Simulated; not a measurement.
# Zr4Cu2S8, PBE: a self-consistent calculation at fixed positions

Program: an electronic-structure code (development build), plane waves with its own PAW datasets. The cell matches entry 1539372 of the Crystallography Open Database, at 1.002 times its volume per atom.

## Input

Lengths are in Å, energies in eV and positions fractional. Keys for the starting density, mixing and convergence are left out.

```yaml
crystal:
  lattice:
    - [0.0, 5.191862, 5.191862]
    - [5.191862, 0.0, 5.191862]
    - [5.191862, 5.191862, 0.0]
  atoms:
    - { symbol: Zr, position: [0.625, 0.625, 0.625] }
    - { symbol: Zr, position: [0.125, 0.625, 0.625] }
    - { symbol: Zr, position: [0.625, 0.625, 0.125] }
    - { symbol: Zr, position: [0.625, 0.125, 0.625] }
    - { symbol: Cu, position: [0.0, 0.0, 0.0] }
    - { symbol: Cu, position: [0.25, 0.25, 0.25] }
    - { symbol: S, position: [0.375, 0.375, 0.375] }
    - { symbol: S, position: [0.375, 0.875, 0.875] }
    - { symbol: S, position: [0.375, 0.375, 0.875] }
    - { symbol: S, position: [0.875, 0.375, 0.875] }
    - { symbol: S, position: [0.875, 0.375, 0.375] }
    - { symbol: S, position: [0.875, 0.875, 0.875] }
    - { symbol: S, position: [0.375, 0.875, 0.375] }
    - { symbol: S, position: [0.875, 0.875, 0.375] }
kpoints:
  mp_grid: { grid: [3, 3, 3], shift: [0.0, 0.0, 0.0] }
magnetization:
  spin_polarized: false
scf:
  occupations: { method: fermi_dirac }
  lower_state_search: "off"
hamiltonian:
  pseudopotentials: { kind: paw }
  xc: pbe
basis:
  ecutwfc: 420
```

## Result

- Free energy: -37221.0719 eV per cell, -2658.6480 eV per atom (its zero depends on the PAW datasets)
- Energy extrapolated to zero smearing: -37220.9883 eV per cell
- Valence electrons: 134
- k-points at the start of the run: 4
- Spin: not polarised

Electrons near each atom are the smooth valence density's integral over a sphere (radii in Å: Zr 1.40, Cu 1.40, S 1.32). The spheres may overlap, only waves up to 11 Å⁻¹ are summed, and the values aren't ionic charges.

| Atom | Electrons |
|---|---|
| Zr 1 | 10.03 |
| Zr 2 | 10.03 |
| Zr 3 | 10.03 |
| Zr 4 | 10.03 |
| Cu 5 | 18.84 |
| Cu 6 | 18.84 |
| S 7 | 5.51 |
| S 8 | 5.51 |
| S 9 | 5.51 |
| S 10 | 5.51 |
| S 11 | 5.51 |
| S 12 | 5.51 |
| S 13 | 5.51 |
| S 14 | 5.51 |

Long-wave Fourier components of the smooth valence density, as its integral over the cell times exp(-iG·r), in electrons:

| h k l | d, Å | Re | Im |
|---|---|---|---|
| 0 0 1 | 5.995 | 3.91 | -3.91 |
| 0 1 0 | 5.995 | 3.91 | -3.91 |
| 1 0 0 | 5.995 | 3.91 | -3.91 |
| 1 1 1 | 5.995 | 3.91 | 3.91 |
| 1 2 1 | 3.671 | 31.4 | 0.00 |
| 2 1 1 | 3.671 | 31.4 | 0.00 |
| 0 1 -1 | 3.671 | 31.4 | 0.00 |
| 1 0 -1 | 3.671 | 31.4 | 0.00 |
| 1 1 2 | 3.671 | 31.4 | 0.00 |
| 1 -1 0 | 3.671 | 31.4 | 0.00 |
| 0 1 2 | 3.131 | 23.4 | 23.4 |
| 0 2 1 | 3.131 | 23.4 | 23.4 |
| 1 0 2 | 3.131 | 23.4 | 23.4 |
| 1 1 -1 | 3.131 | 23.4 | -23.4 |

This state isn't known to be the ground state.
